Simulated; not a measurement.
# Se7Sb2Hg2, r2SCAN: a self-consistent calculation at fixed positions

Program: an electronic-structure code (development build), plane waves with its own PAW datasets. The cell is a known structure type with other elements put in, then strained and with its atoms displaced. It was generated, and needn't be a real material.

## Input

Lengths are in Å, energies in eV and positions fractional. Keys for the starting density, mixing and convergence are left out.

```yaml
crystal:
  lattice:
    - [0.03533, 6.093638, 0.180394]
    - [6.008797, -3.013815, -0.092819]
    - [2.155871, -0.232668, -8.359833]
  atoms:
    - { symbol: Se, position: [0.767533, 0.067379, 0.772466] }
    - { symbol: Se, position: [0.748517, 0.933459, 0.239475] }
    - { symbol: Se, position: [0.600816, 0.511816, 0.642694] }
    - { symbol: Se, position: [0.143896, 0.498811, 0.400743] }
    - { symbol: Sb, position: [0.927832, 0.824714, 0.700631] }
    - { symbol: Sb, position: [0.090683, 0.171521, 0.269696] }
    - { symbol: Hg, position: [0.20338, 0.423172, 0.81203] }
    - { symbol: Hg, position: [0.772762, 0.556184, 0.193118] }
    - { symbol: Se, position: [0.141973, 0.748172, 0.887867] }
    - { symbol: Se, position: [0.419765, 0.234186, 0.101062] }
    - { symbol: Se, position: [0.21673, 0.001387, 0.515386] }
kpoints:
  mp_grid: { grid: [4, 3, 2], shift: [0.5, 0.0, 0.5] }
magnetization:
  spin_polarized: false
scf:
  occupations: { method: fermi_dirac }
  lower_state_search: "off"
hamiltonian:
  pseudopotentials: { kind: paw }
  xc: r2scan
basis:
  ecutwfc: 500
```

## Result

- Free energy: -78995.6646 eV per cell, -7181.4241 eV per atom (its zero depends on the PAW datasets)
- Energy extrapolated to zero smearing: -78995.6637 eV per cell
- Valence electrons: 182
- k-points at the start of the run: 12
- Spin: not polarised

Electrons near each atom are the smooth valence density's integral over a sphere (radii in Å: Se 1.40, Sb 1.40, Hg 1.40). The spheres may overlap, only waves up to 11 Å⁻¹ are summed, and the values aren't ionic charges.

| Atom | Electrons |
|---|---|
| Se 1 | 15.01 |
| Se 2 | 15.51 |
| Se 3 | 15.15 |
| Se 4 | 14.84 |
| Sb 5 | 13.97 |
| Sb 6 | 13.76 |
| Hg 7 | 18.54 |
| Hg 8 | 18.49 |
| Se 9 | 15.42 |
| Se 10 | 15.12 |
| Se 11 | 15.55 |

Long-wave Fourier components of the smooth valence density, as its integral over the cell times exp(-iG·r), in electrons:

| h k l | d, Å | Re | Im |
|---|---|---|---|
| 0 0 1 | 8.348 | -2.27 | 4.45 |
| 0 1 0 | 5.833 | -6.94 | -1.05 |
| 0 1 1 | 5.469 | -18.9 | -6.21 |
| 1 0 0 | 5.453 | 26.9 | -6.70 |
| 1 -1 0 | 5.340 | 29.1 | -6.59 |
| 1 -1 -1 | 4.882 | -2.51 | 4.17 |
| 1 0 1 | 4.707 | 2.87 | 8.51 |
| 1 0 -1 | 4.436 | -17.2 | 1.78 |
| 0 1 -1 | 4.302 | 10.2 | -2.15 |
| 1 -1 1 | 4.193 | -14.8 | -9.42 |
| 0 0 2 | 4.174 | -47.4 | -3.38 |
| 0 1 2 | 3.887 | -5.00 | -3.20 |
| 1 -1 -2 | 3.591 | 23.7 | 2.77 |
| 1 0 2 | 3.423 | 21.7 | -9.31 |

This state isn't known to be the ground state.
